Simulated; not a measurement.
# Cu2O3Cr2, a composed functional +U: a self-consistent calculation at fixed positions

Program: an electronic-structure code (development build), plane waves with its own PAW datasets. The cell is a crystal's, with a point defect. It was generated, and needn't be a real material.

## Input

Lengths are in Å, energies in eV and positions fractional. Keys for the starting density, mixing and convergence are left out.

```yaml
crystal:
  lattice:
    - [3.067191, 0.006512, 0.062854]
    - [-1.527956, 2.605065, 0.010125]
    - [0.240933, 0.183918, 11.724289]
  atoms:
    - { symbol: Cu, position: [0.336035, 0.668712, 0.248916] }
    - { symbol: Cu, position: [0.674631, 0.337141, 0.745197] }
    - { symbol: O, position: [0.357023, 0.679903, 0.085865] }
    - { symbol: O, position: [0.672862, 0.34478, 0.587334] }
    - { symbol: O, position: [0.340665, 0.667122, 0.410258] }
    - { symbol: Cr, position: [0.989644, 0.972239, 0.989177] }
    - { symbol: Cr, position: [0.971632, 0.958854, 0.4958] }
kpoints:
  mp_grid: { grid: [7, 7, 2], shift: [0.5, 0.5, 0.0] }
magnetization:
  spin_polarized: false
scf:
  occupations: { method: fermi_dirac, width: 0.0182 }
  lower_state_search: "off"
hamiltonian:
  pseudopotentials: { kind: paw }
  xc: { exchange: r2scan, correlation: pbesol }
  hubbard:
    projectors: all-electron-ortho-atomic
    sites: [{ species: Cr, l: d, u_eff: 3.98 }]
basis:
  ecutwfc: 500
```

## Result

- Free energy: -21744.6908 eV per cell, -3106.3844 eV per atom (its zero depends on the PAW datasets)
- Energy extrapolated to zero smearing: -21744.6882 eV per cell
- Valence electrons: 84
- k-points at the start of the run: 50
- Spin: not polarised

Electrons near each atom are the smooth valence density's integral over a sphere (radii in Å: Cu 1.40, O 0.95, Cr 1.40). The spheres may overlap, only waves up to 11 Å⁻¹ are summed, and the values aren't ionic charges.

| Atom | Electrons |
|---|---|
| Cu 1 | 18.67 |
| Cu 2 | 18.43 |
| O 3 | 5.73 |
| O 4 | 5.79 |
| O 5 | 5.79 |
| Cr 6 | 13.09 |
| Cr 7 | 13.77 |

Eigenvalues of the Hubbard occupation matrices (for one spin):

- Cr 6 3d: 0.06 0.13 0.17 0.96 0.97
- Cr 7 3d: 0.10 0.19 0.24 0.65 0.98

Long-wave Fourier components of the smooth valence density, as its integral over the cell times exp(-iG·r), in electrons:

| h k l | d, Å | Re | Im |
|---|---|---|---|
| 0 0 1 | 11.713 | -5.40 | -2.56 |
| 0 0 2 | 5.856 | -3.03 | -3.89 |
| 0 0 3 | 3.904 | 1.68 | -3.78 |
| 0 0 4 | 2.928 | 38.6 | 1.50 |
| 1 0 0 | 2.646 | -2.99 | -0.49 |
| 1 -1 0 | 2.639 | -2.59 | 2.30 |
| 1 0 1 | 2.610 | -27.5 | -1.66 |
| 0 1 0 | 2.607 | -3.21 | 7.71 |
| 1 -1 1 | 2.585 | 30.7 | 4.24 |
| 1 -1 -1 | 2.564 | -26.9 | 2.37 |
| 0 1 1 | 2.562 | 31.0 | 3.37 |
| 1 0 -1 | 2.553 | 30.1 | -6.85 |
| 0 1 -1 | 2.528 | -26.0 | 2.01 |
| 1 0 2 | 2.459 | 29.5 | 4.08 |

A later search on this cell and these settings reached a state 13 meV per atom lower, so the state above isn't the ground state.
